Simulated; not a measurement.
# Ba6P6Na6, a composed functional: a self-consistent calculation at fixed positions

Program: an electronic-structure code (development build), plane waves with its own PAW datasets. The cell is strained, with displaced atoms. It was generated, and needn't be a real material.

## Input

Lengths are in Å, energies in eV and positions fractional. Keys for the starting density, mixing and convergence are left out.

```yaml
crystal:
  lattice:
    - [3.697644, 6.629194, -0.008619]
    - [-3.824446, 6.696541, 4.462123]
    - [3.878231, -6.739316, 4.57069]
  atoms:
    - { symbol: Ba, position: [0.588977, 0.461216, 0.042943] }
    - { symbol: Ba, position: [0.569105, 0.965349, 0.539582] }
    - { symbol: Ba, position: [0.40963, 0.246864, 0.245435] }
    - { symbol: Ba, position: [0.416695, 0.75081, 0.752201] }
    - { symbol: Ba, position: [0.996533, 0.034261, 0.458238] }
    - { symbol: Ba, position: [0.006372, 0.539183, 0.952602] }
    - { symbol: P, position: [0.34058, 0.665272, 0.332976] }
    - { symbol: P, position: [0.331096, 0.168983, 0.837742] }
    - { symbol: P, position: [0.660187, 0.825254, 0.155995] }
    - { symbol: P, position: [0.664771, 0.325803, 0.666149] }
    - { symbol: Na, position: [0.247353, 0.87189, 0.116494] }
    - { symbol: Na, position: [0.236486, 0.387047, 0.619146] }
    - { symbol: Na, position: [0.771058, 0.990181, 0.009819] }
    - { symbol: Na, position: [0.757534, 0.494617, 0.49532] }
    - { symbol: Na, position: [0.011159, 0.61064, 0.381048] }
    - { symbol: Na, position: [0.001837, 0.11705, 0.877529] }
    - { symbol: P, position: [0.989423, 0.253526, 0.245528] }
    - { symbol: P, position: [0.998681, 0.741321, 0.737028] }
kpoints:
  mp_grid: { grid: [3, 3, 3], shift: [0.5, 0.5, 0.0] }
magnetization:
  spin_polarized: false
scf:
  occupations: { method: fermi_dirac }
  lower_state_search: "off"
hamiltonian:
  pseudopotentials: { kind: paw }
  xc:
    exchange: { pbe: { weight: 1.0, kappa: 1.218, mu: 0.1365 } }
    correlation: pbe
basis:
  ecutwfc: 420
```

## Result

- Free energy: -48529.7500 eV per cell, -2696.0972 eV per atom (its zero depends on the PAW datasets)
- Energy extrapolated to zero smearing: -48529.7490 eV per cell
- Valence electrons: 144
- k-points at the start of the run: 14
- Spin: not polarised

Electrons near each atom are the smooth valence density's integral over a sphere (radii in Å: Ba 1.40, P 1.39, Na 1.40). The spheres may overlap, only waves up to 11 Å⁻¹ are summed, and the values aren't ionic charges.

| Atom | Electrons |
|---|---|
| Ba 1 | 7.44 |
| Ba 2 | 7.43 |
| Ba 3 | 7.43 |
| Ba 4 | 7.43 |
| Ba 5 | 7.42 |
| Ba 6 | 7.43 |
| P 7 | 4.44 |
| P 8 | 4.44 |
| P 9 | 4.45 |
| P 10 | 4.44 |
| Na 11 | 8.40 |
| Na 12 | 8.41 |
| Na 13 | 8.38 |
| Na 14 | 8.40 |
| Na 15 | 8.40 |
| Na 16 | 8.39 |
| P 17 | 4.41 |
| P 18 | 4.40 |

Long-wave Fourier components of the smooth valence density, as the integral over the cell of the density times exp(-iG·r), in electrons:

| h k l | d, Å | Re | Im |
|---|---|---|---|
| 0 0 1 | 7.519 | 0.30 | -0.33 |
| 0 1 0 | 7.415 | -0.94 | 0.54 |
| 1 1 -1 | 6.672 | 6.95 | -0.97 |
| 0 1 -1 | 6.635 | 7.46 | 0.91 |
| 1 0 0 | 6.505 | 7.07 | -1.24 |
| 1 0 -1 | 5.815 | -0.80 | -0.43 |
| 1 1 0 | 5.804 | 0.20 | -0.35 |
| 0 1 1 | 4.516 | 17.2 | 0.96 |
| 1 1 -2 | 4.445 | -1.25 | 0.41 |
| 1 2 -1 | 4.397 | -2.57 | 0.24 |
| 1 0 1 | 4.341 | 0.64 | 0.96 |
| 1 -1 0 | 4.305 | -1.35 | 1.02 |
| 0 1 -2 | 3.997 | -0.11 | 2.02 |
| 0 2 -1 | 3.949 | -2.58 | 0.84 |

This state isn't known to be the ground state.
